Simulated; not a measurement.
# Hg2Tm2, PBE +U: a self-consistent calculation at fixed positions

Program: an electronic-structure code (development build), plane waves with its own PAW datasets. The cell is a known structure type with other elements put in, at an estimated volume. It was generated, and needn't be a real material.

## Input

Lengths are in Å, energies in eV and positions fractional. Keys for the starting density, mixing and convergence are left out.

```yaml
crystal:
  lattice:
    - [3.58659048, 3.58659048, 0.0]
    - [3.58659048, -3.58659048, 0.0]
    - [0.0, 0.0, 3.58659048]
  atoms:
    - { symbol: Hg, position: [0.0, 0.5, 0.5] }
    - { symbol: Hg, position: [0.5, 0.0, 0.5] }
    - { symbol: Tm, position: [0.0, 0.0, 0.0], spin: 2.0 }
    - { symbol: Tm, position: [0.5, 0.5, 0.0], spin: 2.0 }
kpoints:
  mp_grid: { grid: [4, 4, 5], shift: [0.0, 0.0, 0.5] }
magnetization:
  spin_polarized: true
scf:
  occupations: { method: fermi_dirac, width: 0.0452 }
hamiltonian:
  pseudopotentials: { kind: paw }
  xc: pbe
  hubbard:
    projectors: atomic
    sites: [{ species: Tm, l: f, u: 3.38, j: 0.77 }]
basis:
  ecutwfc: 420
```

## Result

- Free energy: -53451.3925 eV per cell, -13362.8481 eV per atom (its zero depends on the PAW datasets)
- Energy extrapolated to zero smearing: -53451.3667 eV per cell
- Valence electrons: 86
- k-points at the start of the run: 42 (the crystal's symmetry wasn't imposed)
- Spin: collinear
- Total spin moment of the cell: about 2.9 μB

Electrons near each atom are the smooth valence density's integral over a sphere (radii in Å: Hg 1.40, Tm 1.40). The spheres may overlap, only waves up to 11 Å⁻¹ are summed, and the values aren't ionic charges. The spin moments are the program's own, from other spheres that don't overlap.

| Atom | Electrons | Spin moment, μB |
|---|---|---|
| Hg 1 | 18.82 | 0.02 |
| Hg 2 | 18.81 | 0.01 |
| Tm 3 | 20.87 | 1.38 |
| Tm 4 | 20.87 | 1.37 |

Long-wave Fourier components of the smooth valence density, as its integral over the cell times exp(-iG·r), in electrons:

| h k l | d, Å | Re | Im |
|---|---|---|---|
| 1 1 0 | 3.587 | 6.02 | 0.00 |
| 0 0 1 | 3.587 | 6.00 | 0.00 |
| 1 -1 0 | 3.587 | 6.01 | 0.00 |
| 2 0 0 | 2.536 | 49.5 | 0.00 |
| 0 2 0 | 2.536 | 49.5 | 0.00 |
| 1 1 1 | 2.536 | 49.5 | 0.00 |
| 1 1 -1 | 2.536 | 49.5 | 0.00 |
| 1 -1 1 | 2.536 | 49.5 | 0.00 |
| 1 -1 -1 | 2.536 | 49.5 | 0.00 |
| 2 1 0 | 2.268 | -0.02 | 0.00 |
| 0 2 1 | 2.071 | 8.02 | 0.00 |
| 0 2 -1 | 2.071 | 8.02 | 0.00 |
| 2 0 1 | 2.071 | 8.01 | 0.00 |
| 2 0 -1 | 2.071 | 8.01 | 0.00 |

A later search on this cell and these settings reached a state 1.4 meV per atom lower, so the state above isn't the ground state. An open f shell has many self-consistent states, and a run often ends in a higher one.
